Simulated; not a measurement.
# K4F6Pb4, r2SCAN: a self-consistent calculation at fixed positions

Program: an electronic-structure code (development build), plane waves with its own PAW datasets. The cell is a known structure type with other elements put in, at an estimated volume. It was generated, and needn't be a real material.

## Input

Lengths are in Å, energies in eV and positions fractional. Keys for the starting density, mixing and convergence are left out.

```yaml
crystal:
  lattice:
    - [-4.247194, 4.247194, 4.247194]
    - [4.247194, -4.247194, 4.247194]
    - [4.247194, 4.247194, -4.247194]
  atoms:
    - { symbol: K, position: [0.0464, 0.0464, 0.0464] }
    - { symbol: K, position: [0.5, 0.0, 0.4536] }
    - { symbol: K, position: [0.4536, 0.5, 0.0] }
    - { symbol: K, position: [0.0, 0.4536, 0.5] }
    - { symbol: F, position: [0.25, 0.5387, 0.2887] }
    - { symbol: F, position: [0.75, 0.9613, 0.2113] }
    - { symbol: F, position: [0.2887, 0.25, 0.5387] }
    - { symbol: F, position: [0.2113, 0.75, 0.9613] }
    - { symbol: F, position: [0.5387, 0.2887, 0.25] }
    - { symbol: F, position: [0.9613, 0.2113, 0.75] }
    - { symbol: Pb, position: [0.5124, 0.5124, 0.5124] }
    - { symbol: Pb, position: [0.5, 0.0, 0.9876] }
    - { symbol: Pb, position: [0.9876, 0.5, 0.0] }
    - { symbol: Pb, position: [0.0, 0.9876, 0.5] }
kpoints:
  mp_grid: { grid: [3, 3, 3], shift: [0.5, 0.5, 0.5] }
magnetization:
  spin_polarized: false
scf:
  occupations: { method: fermi_dirac }
  lower_state_search: "off"
hamiltonian:
  pseudopotentials: { kind: paw }
  xc: r2scan
basis:
  ecutwfc: 500
```

## Result

- Free energy: -58713.8956 eV per cell, -4193.8497 eV per atom (its zero depends on the PAW datasets)
- Energy extrapolated to zero smearing: -58713.7648 eV per cell
- Valence electrons: 134
- k-points at the start of the run: 4
- Spin: not polarised

Electrons near each atom are the smooth valence density's integral over a sphere (radii in Å: K 1.40, F 0.96, Pb 1.40). The spheres may overlap, only waves up to 11 Å⁻¹ are summed, and the values aren't ionic charges.

| Atom | Electrons |
|---|---|
| K 1 | 7.85 |
| K 2 | 7.85 |
| K 3 | 7.85 |
| K 4 | 7.85 |
| F 5 | 6.76 |
| F 6 | 6.76 |
| F 7 | 6.76 |
| F 8 | 6.76 |
| F 9 | 6.76 |
| F 10 | 6.76 |
| Pb 11 | 12.08 |
| Pb 12 | 12.08 |
| Pb 13 | 12.08 |
| Pb 14 | 12.08 |

Long-wave Fourier components of the smooth valence density, as its integral over the cell times exp(-iG·r), in electrons:

| h k l | d, Å | Re | Im |
|---|---|---|---|
| 0 0 1 | 6.006 | 0.00 | -11.9 |
| 0 1 0 | 6.006 | 0.00 | -11.9 |
| 0 1 -1 | 6.006 | 0.00 | 11.9 |
| 1 0 0 | 6.006 | 0.00 | -11.9 |
| 1 0 -1 | 6.006 | 0.00 | -11.9 |
| 1 -1 0 | 6.006 | 0.00 | 11.9 |
| 1 1 -1 | 4.247 | -26.0 | 0.00 |
| 1 -1 1 | 4.247 | -26.0 | 0.00 |
| 1 -1 -1 | 4.247 | -26.0 | 0.00 |
| 0 1 1 | 3.468 | 4.46 | 9.55 |
| 0 1 -2 | 3.468 | 4.46 | 9.55 |
| 1 0 1 | 3.468 | 4.46 | 9.55 |
| 1 0 -2 | 3.468 | -4.46 | -9.55 |
| 1 -2 0 | 3.468 | 4.46 | 9.55 |

This state isn't known to be the ground state.
